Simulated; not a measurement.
# W, a composed functional +U: a self-consistent calculation at fixed positions

Program: an electronic-structure code (development build), plane waves with its own PAW datasets. The cell matches entry 9006491 of the Crystallography Open Database, at 0.995 times its volume per atom.

## Input

Lengths are in Å, energies in eV and positions fractional. Keys for the starting density, mixing and convergence are left out.

```yaml
crystal:
  lattice:
    - [-1.58764692, 1.58764692, 1.58764692]
    - [1.58764692, -1.58764692, 1.58764692]
    - [1.58764692, 1.58764692, -1.58764692]
  atoms:
    - { symbol: W, position: [0.0, 0.0, 0.0] }
kpoints:
  mp_grid: { grid: [8, 8, 8], shift: [0.5, 0.5, 0.5] }
magnetization:
  spin_polarized: false
scf:
  occupations: { method: fermi_dirac }
  lower_state_search: "off"
hamiltonian:
  pseudopotentials: { kind: paw }
  xc: { exchange: pbe, correlation: lyp }
  hubbard: { projectors: atomic, sites: [{ species: W, l: d, u_eff: 1.91 }] }
basis:
  ecutwfc: 420
```

## Result

- Free energy: -10369.7721 eV per cell, -10369.7721 eV per atom (its zero depends on the PAW datasets)
- Energy extrapolated to zero smearing: -10369.7599 eV per cell
- Valence electrons: 14
- k-points at the start of the run: 26
- Spin: not polarised

Electrons near each atom are the smooth valence density's integral over a sphere (radii in Å: W 1.40). The spheres may overlap, only waves up to 11 Å⁻¹ are summed, and the values aren't ionic charges.

| Atom | Electrons |
|---|---|
| W 1 | 12.69 |

Eigenvalues of the Hubbard occupation matrices (for one spin):

- W 1 5d: 0.59 0.59 0.72 0.72 0.72

Long-wave Fourier components of the smooth valence density, as its integral over the cell times exp(-iG·r), in electrons:

| h k l | d, Å | Re | Im |
|---|---|---|---|
| 1 0 -1 | 2.245 | 4.83 | 0.00 |
| 1 -1 0 | 2.245 | 4.83 | 0.00 |
| 0 0 1 | 2.245 | 4.83 | 0.00 |
| 0 1 0 | 2.245 | 4.83 | 0.00 |
| 0 1 -1 | 2.245 | 4.83 | 0.00 |
| 1 0 0 | 2.245 | 4.83 | 0.00 |
| 1 -1 -1 | 1.588 | 2.13 | 0.00 |
| 1 1 -1 | 1.588 | 2.13 | 0.00 |
| 1 -1 1 | 1.588 | 2.13 | 0.00 |
| 2 -1 -1 | 1.296 | 1.01 | 0.00 |
| 0 1 1 | 1.296 | 1.01 | 0.00 |
| 0 1 -2 | 1.296 | 1.01 | 0.00 |
| 0 2 -1 | 1.296 | 1.01 | 0.00 |
| 1 0 -2 | 1.296 | 1.01 | 0.00 |

This state isn't known to be the ground state.
